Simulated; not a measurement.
# TbIrO6Ba2, a composed functional +U: a self-consistent calculation at fixed positions

Program: an electronic-structure code (development build), plane waves with its own PAW datasets. The cell is a slab in vacuum. It was generated, and needn't be a real material.

## Input

Lengths are in Å, energies in eV and positions fractional. Keys for the starting density, mixing and convergence are left out.

```yaml
crystal:
  lattice:
    - [5.865622, 0.0, 0.0]
    - [2.93922, -5.107597, 0.0]
    - [0.0, 0.0, 20.57184769]
  atoms:
    - { symbol: Tb, position: [0.623693, 0.621692, 0.47246288], spin: 6.0 }
    - { symbol: Ir, position: [0.293696, 0.297984, 0.58681397], spin: 1.0 }
    - { symbol: O, position: [0.44405, 0.457005, 0.53448101] }
    - { symbol: O, position: [0.270221, 0.806628, 0.41318603] }
    - { symbol: O, position: [0.811873, 0.793935, 0.41366695] }
    - { symbol: O, position: [0.98001, 0.457421, 0.53354183] }
    - { symbol: O, position: [0.793591, 0.283557, 0.41447834] }
    - { symbol: O, position: [0.451642, 0.982927, 0.53631196] }
    - { symbol: Ba, position: [0.290052, 0.298715, 0.41757344] }
    - { symbol: Ba, position: [0.955921, 0.963443, 0.52960579] }
kpoints:
  mp_grid: { grid: [4, 4, 1], shift: [0.0, 0.0, 0.0] }
magnetization:
  spin_polarized: true
scf:
  occupations: { method: fermi_dirac }
hamiltonian:
  pseudopotentials: { kind: paw }
  xc: { exchange: rpw86, correlation: pbe }
  hubbard:
    projectors: all-electron-ortho-atomic
    sites:
      - { species: Ir, l: d, u_eff: 3.87 }
      - { species: Tb, l: f, u_eff: 2.85 }
efield:
  axis: 3
  dipole_correction: true
basis:
  ecutwfc: 420
```

## Result

- Free energy: -37468.0120 eV per cell, -3746.8012 eV per atom (its zero depends on the PAW datasets)
- Energy extrapolated to zero smearing: -37467.9588 eV per cell
- Valence electrons: 92
- k-points at the start of the run: 10
- Spin: collinear
- Total spin moment of the cell: about 8.0 μB

Electrons near each atom are the smooth valence density's integral over a sphere (radii in Å: Tb 1.40, Ir 1.40, O 0.95, Ba 1.40). The spheres may overlap, only waves up to 11 Å⁻¹ are summed, and the values aren't ionic charges. The spin moments are the program's own, from other spheres that don't overlap.

| Atom | Electrons | Spin moment, μB |
|---|---|---|
| Tb 1 | 17.09 | 6.12 |
| Ir 2 | 16.22 | 0.03 |
| O 3 | 5.71 | 0.02 |
| O 4 | 5.47 | 0.51 |
| O 5 | 5.46 | 0.54 |
| O 6 | 5.68 | 0.01 |
| O 7 | 5.51 | 0.41 |
| O 8 | 5.67 | 0.01 |
| Ba 9 | 7.33 | 0.00 |
| Ba 10 | 7.35 | 0.00 |

Long-wave Fourier components of the smooth valence density, as the integral over the cell of the density times exp(-iG·r), in electrons:

| h k l | d, Å | Re | Im |
|---|---|---|---|
| 0 0 1 | 20.572 | -83.6 | -3.00 |
| 0 0 2 | 10.286 | 61.5 | 4.58 |
| 0 0 3 | 6.857 | -33.1 | -3.86 |
| 0 0 4 | 5.143 | 6.91 | 0.89 |
| 0 1 0 | 5.108 | -13.7 | -4.36 |
| 1 1 0 | 5.089 | -11.1 | -4.21 |
| 1 0 0 | 5.084 | -12.1 | -4.74 |
| 0 1 1 | 4.957 | 21.5 | 2.02 |
| 0 1 -1 | 4.957 | 4.41 | 2.97 |
| 1 1 1 | 4.941 | 3.37 | -1.26 |
| 1 1 -1 | 4.941 | 15.3 | 11.8 |
| 1 0 1 | 4.936 | 20.0 | 1.83 |
| 1 0 -1 | 4.936 | 2.98 | 3.71 |
| 0 1 2 | 4.575 | -25.5 | 2.61 |

This state isn't known to be the ground state. An open f shell has many self-consistent states, and a run often ends in a higher one.
